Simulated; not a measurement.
# Te4K4Na4, PBE: a self-consistent calculation at fixed positions

Program: an electronic-structure code (development build), plane waves with its own PAW datasets. The cell is strained, with displaced atoms. It was generated, and needn't be a real material.

## Input

Lengths are in Å, energies in eV and positions fractional. Keys for the starting density, mixing and convergence are left out.

```yaml
crystal:
  lattice:
    - [8.599015, -0.029845, -0.648254]
    - [-0.017982, 4.973083, -0.020806]
    - [-0.704856, -0.037548, 9.093234]
  atoms:
    - { symbol: Te, position: [0.242682, 0.214503, 0.885252] }
    - { symbol: Te, position: [0.217969, 0.734597, 0.393466] }
    - { symbol: Te, position: [0.760067, 0.234493, 0.60392] }
    - { symbol: Te, position: [0.71243, 0.777487, 0.119611] }
    - { symbol: K, position: [0.972797, 0.255677, 0.185627] }
    - { symbol: K, position: [0.458868, 0.75102, 0.664117] }
    - { symbol: K, position: [0.499246, 0.204596, 0.307088] }
    - { symbol: K, position: [0.006162, 0.78137, 0.811376] }
    - { symbol: Na, position: [0.135559, 0.230246, 0.559049] }
    - { symbol: Na, position: [0.39772, 0.696264, 0.089679] }
    - { symbol: Na, position: [0.587861, 0.269738, 0.927617] }
    - { symbol: Na, position: [0.852449, 0.730623, 0.396023] }
kpoints:
  mp_grid: { grid: [2, 4, 2], shift: [0.5, 0.0, 0.5] }
magnetization:
  spin_polarized: false
scf:
  occupations: { method: fermi_dirac }
  lower_state_search: "off"
hamiltonian:
  pseudopotentials: { kind: paw }
  xc: pbe
basis:
  ecutwfc: 420
```

## Result

- Free energy: -40026.8710 eV per cell, -3335.5726 eV per atom (its zero depends on the PAW datasets)
- Energy extrapolated to zero smearing: -40026.8710 eV per cell
- Valence electrons: 136
- k-points at the start of the run: 8
- Spin: not polarised

Electrons near each atom are the smooth valence density's integral over a sphere (radii in Å: Te 1.40, K 1.40, Na 1.40). The spheres may overlap, only waves up to 11 Å⁻¹ are summed, and the values aren't ionic charges.

| Atom | Electrons |
|---|---|
| Te 1 | 14.22 |
| Te 2 | 14.22 |
| Te 3 | 14.15 |
| Te 4 | 14.28 |
| K 5 | 7.85 |
| K 6 | 7.87 |
| K 7 | 7.86 |
| K 8 | 7.88 |
| Na 9 | 8.31 |
| Na 10 | 8.34 |
| Na 11 | 8.29 |
| Na 12 | 8.37 |

Long-wave Fourier components of the smooth valence density, as the integral over the cell of the density times exp(-iG·r), in electrons:

| h k l | d, Å | Re | Im |
|---|---|---|---|
| 0 0 1 | 9.014 | -2.14 | -3.98 |
| 1 0 0 | 8.523 | -2.05 | -1.38 |
| 1 0 -1 | 6.724 | -19.8 | -1.21 |
| 1 0 1 | 5.771 | -7.03 | 2.47 |
| 0 1 0 | 4.973 | 4.77 | -0.06 |
| 0 0 2 | 4.507 | 6.63 | -0.31 |
| 0 1 -1 | 4.371 | -22.0 | -4.36 |
| 0 1 1 | 4.338 | 22.4 | 2.30 |
| 1 -1 0 | 4.310 | 1.49 | 2.69 |
| 1 1 0 | 4.280 | 1.42 | -0.37 |
| 2 0 0 | 4.261 | -19.4 | -4.75 |
| 1 0 -2 | 4.261 | -32.4 | -9.78 |
| 2 0 -1 | 4.101 | 1.78 | -1.47 |
| 1 1 -1 | 3.999 | -18.0 | -6.28 |

This state isn't known to be the ground state.
